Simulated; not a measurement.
# GaNi2Hf, PBE: a self-consistent calculation at fixed positions

Program: an electronic-structure code (development build), plane waves with its own PAW datasets. The cell matches entry 1523077 of the Crystallography Open Database, at 0.976 times its volume per atom.

## Input

Lengths are in Å, energies in eV and positions fractional. Keys for the starting density, mixing and convergence are left out.

```yaml
crystal:
  lattice:
    - [0.0, 2.998511, 2.998511]
    - [2.998511, 0.0, 2.998511]
    - [2.998511, 2.998511, 0.0]
  atoms:
    - { symbol: Ga, position: [0.0, 0.0, 0.0] }
    - { symbol: Ni, position: [0.25, 0.25, 0.25] }
    - { symbol: Ni, position: [0.75, 0.75, 0.75] }
    - { symbol: Hf, position: [0.5, 0.5, 0.5] }
kpoints:
  mp_grid: { grid: [5, 5, 5], shift: [0.0, 0.0, 0.0] }
magnetization:
  spin_polarized: false
scf:
  occupations: { method: cold, width: 0.0182 }
  lower_state_search: "off"
hamiltonian:
  pseudopotentials: { kind: paw }
  xc: pbe
basis:
  ecutwfc: 420
```

## Result

- Free energy: -31185.9049 eV per cell, -7796.4762 eV per atom (its zero depends on the PAW datasets)
- Energy extrapolated to zero smearing: -31185.9048 eV per cell
- Valence electrons: 75
- k-points at the start of the run: 10
- Spin: not polarised

Electrons near each atom are the smooth valence density's integral over a sphere (radii in Å: Ga 1.40, Ni 1.38, Hf 1.40). The spheres may overlap, only waves up to 11 Å⁻¹ are summed, and the values aren't ionic charges.

| Atom | Electrons |
|---|---|
| Ga 1 | 12.48 |
| Ni 2 | 18.02 |
| Ni 3 | 18.02 |
| Hf 4 | 24.32 |

Long-wave Fourier components of the smooth valence density, as its integral over the cell times exp(-iG·r), in electrons:

| h k l | d, Å | Re | Im |
|---|---|---|---|
| 0 0 1 | 3.462 | -9.17 | 0.00 |
| 0 1 0 | 3.462 | -9.17 | 0.00 |
| 1 0 0 | 3.462 | -9.17 | 0.00 |
| 1 1 1 | 3.462 | -9.17 | 0.00 |
| 0 1 1 | 2.998 | -0.81 | 0.00 |
| 1 0 1 | 2.998 | -0.81 | 0.00 |
| 1 1 0 | 2.998 | -0.81 | 0.00 |
| 1 2 1 | 2.120 | 42.1 | 0.00 |
| 2 1 1 | 2.120 | 42.1 | 0.00 |
| 0 1 -1 | 2.120 | 42.1 | 0.00 |
| 1 0 -1 | 2.120 | 42.1 | 0.00 |
| 1 1 2 | 2.120 | 42.1 | 0.00 |
| 1 -1 0 | 2.120 | 42.1 | 0.00 |
| 0 1 2 | 1.808 | -4.29 | 0.00 |

This state isn't known to be the ground state.
